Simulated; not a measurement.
# As2Li6, r2SCAN: a self-consistent calculation at fixed positions

Program: an electronic-structure code (development build), plane waves with its own PAW datasets. The cell is strained, with displaced atoms. It was generated, and needn't be a real material.

## Input

Lengths are in Å, energies in eV and positions fractional. Keys for the starting density, mixing and convergence are left out.

```yaml
crystal:
  lattice:
    - [2.079928, 3.652417, 0.080078]
    - [-2.170824, 3.704895, 0.105324]
    - [-0.044944, 0.190562, 7.642554]
  atoms:
    - { symbol: As, position: [0.323323, 0.321088, 0.259338] }
    - { symbol: As, position: [0.64449, 0.711555, 0.757839] }
    - { symbol: Li, position: [0.009487, 0.971329, 0.265334] }
    - { symbol: Li, position: [0.962563, 0.976805, 0.744662] }
    - { symbol: Li, position: [0.343681, 0.284207, 0.604072] }
    - { symbol: Li, position: [0.673086, 0.636536, 0.063546] }
    - { symbol: Li, position: [0.329382, 0.300168, 0.893701] }
    - { symbol: Li, position: [0.725175, 0.674926, 0.402313] }
kpoints:
  mp_grid: { grid: [5, 5, 3], shift: [0.0, 0.0, 0.0] }
magnetization:
  spin_polarized: false
scf:
  occupations: { method: methfessel_paxton, width: 0.0911 }
  lower_state_search: "off"
hamiltonian:
  pseudopotentials: { kind: paw }
  xc: r2scan
basis:
  ecutwfc: 500
```

## Result

- Free energy: -10965.5476 eV per cell, -1370.6934 eV per atom (its zero depends on the PAW datasets)
- Energy extrapolated to zero smearing: -10965.5476 eV per cell
- Valence electrons: 48
- k-points at the start of the run: 38
- Spin: not polarised

Electrons near each atom are the smooth valence density's integral over a sphere (radii in Å: As 1.40, Li 1.40). The spheres may overlap, only waves up to 11 Å⁻¹ are summed, and the values aren't ionic charges.

| Atom | Electrons |
|---|---|
| As 1 | 14.25 |
| As 2 | 14.36 |
| Li 3 | 3.00 |
| Li 4 | 3.16 |
| Li 5 | 2.89 |
| Li 6 | 2.82 |
| Li 7 | 2.86 |
| Li 8 | 2.86 |

Long-wave Fourier components of the smooth valence density, as the integral over the cell of the density times exp(-iG·r), in electrons:

| h k l | d, Å | Re | Im |
|---|---|---|---|
| 0 0 1 | 7.635 | -0.23 | 0.68 |
| 0 0 2 | 3.817 | -24.4 | 3.32 |
| 0 1 0 | 3.718 | -7.07 | 0.94 |
| 1 1 0 | 3.674 | -15.6 | 0.90 |
| 1 0 0 | 3.641 | -11.5 | -0.54 |
| 0 1 1 | 3.389 | -17.3 | 3.61 |
| 1 1 1 | 3.377 | 14.1 | -2.38 |
| 1 0 1 | 3.306 | -15.7 | -1.68 |
| 0 1 -1 | 3.298 | 15.6 | -1.44 |
| 1 0 -1 | 3.267 | 14.1 | 3.57 |
| 1 1 -1 | 3.248 | -12.7 | -1.03 |
| 1 1 2 | 2.716 | 6.31 | -3.65 |
| 0 1 2 | 2.711 | 0.96 | -1.21 |
| 1 0 2 | 2.655 | 5.06 | 1.19 |

This state isn't known to be the ground state.
